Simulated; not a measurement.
# Sn2P2O6H2, r2SCAN: a self-consistent calculation at fixed positions

Program: an electronic-structure code (development build), plane waves with its own PAW datasets. The cell is a known structure type with other elements put in, at an estimated volume, with no exact symmetry. It was generated, and needn't be a real material.

## Input

Lengths are in Å, energies in eV and positions fractional. Keys for the starting density, mixing and convergence are left out.

```yaml
crystal:
  lattice:
    - [4.69262265, -0.19159437, 4.24659473]
    - [3.59200424, -6.31011195, 0.25213965]
    - [2.34116502, 0.10550642, -4.15668665]
  atoms:
    - { symbol: Sn, position: [0.761188, 0.27172, 0.825787] }
    - { symbol: Sn, position: [0.029627, 0.726296, 0.58052] }
    - { symbol: P, position: [0.340395, 0.295445, 0.211396] }
    - { symbol: P, position: [0.656537, 0.724078, 0.031879] }
    - { symbol: O, position: [0.573677, 0.156855, 0.196523] }
    - { symbol: O, position: [0.792124, 0.835063, 0.839973] }
    - { symbol: O, position: [0.140624, 0.450146, 0.998572] }
    - { symbol: O, position: [0.599694, 0.567036, 0.911601] }
    - { symbol: O, position: [0.375607, 0.404989, 0.444907] }
    - { symbol: O, position: [0.79958, 0.600225, 0.348061] }
    - { symbol: H, position: [0.255573, 0.148667, 0.379009] }
    - { symbol: H, position: [0.420282, 0.854714, 0.97849] }
kpoints:
  mp_grid: { grid: [4, 3, 4], shift: [0.0, 0.5, 0.5] }
magnetization:
  spin_polarized: false
scf:
  occupations: { method: fermi_dirac }
  lower_state_search: "off"
hamiltonian:
  pseudopotentials: { kind: paw }
  xc: r2scan
basis:
  ecutwfc: 500
```

## Result

- Free energy: -17038.5683 eV per cell, -1419.8807 eV per atom (its zero depends on the PAW datasets)
- Energy extrapolated to zero smearing: -17038.5683 eV per cell
- Valence electrons: 76
- k-points at the start of the run: 24
- Spin: not polarised

Electrons near each atom are the smooth valence density's integral over a sphere (radii in Å: Sn 1.40, P 1.39, O 0.95, H 0.66). The spheres may overlap, only waves up to 11 Å⁻¹ are summed, and the values aren't ionic charges.

| Atom | Electrons |
|---|---|
| Sn 1 | 11.93 |
| Sn 2 | 12.03 |
| P 3 | 10.73 |
| P 4 | 8.73 |
| O 5 | 6.00 |
| O 6 | 5.77 |
| O 7 | 6.21 |
| O 8 | 5.97 |
| O 9 | 5.92 |
| O 10 | 6.00 |
| H 11 | 0.71 |
| H 12 | 0.84 |

Long-wave Fourier components of the smooth valence density, as its integral over the cell times exp(-iG·r), in electrons:

| h k l | d, Å | Re | Im |
|---|---|---|---|
| 0 1 0 | 6.256 | -17.7 | 0.91 |
| 1 1 0 | 5.650 | -4.05 | 18.0 |
| 1 0 0 | 5.419 | 0.61 | 15.9 |
| 0 0 1 | 4.406 | 5.57 | 6.51 |
| 0 1 1 | 4.314 | -6.04 | -7.61 |
| 1 0 -1 | 4.180 | 1.94 | 0.42 |
| 1 1 -1 | 3.584 | -2.03 | -23.0 |
| 1 2 0 | 3.542 | 1.37 | -8.85 |
| 1 -1 -1 | 3.376 | 0.28 | 18.2 |
| 1 1 1 | 3.375 | 1.04 | 1.34 |
| 1 -1 0 | 3.373 | 1.57 | -9.94 |
| 0 1 -1 | 3.156 | 5.24 | -7.44 |
| 0 2 0 | 3.128 | -13.6 | -0.95 |
| 2 1 0 | 3.083 | 5.36 | 11.6 |

This state isn't known to be the ground state.
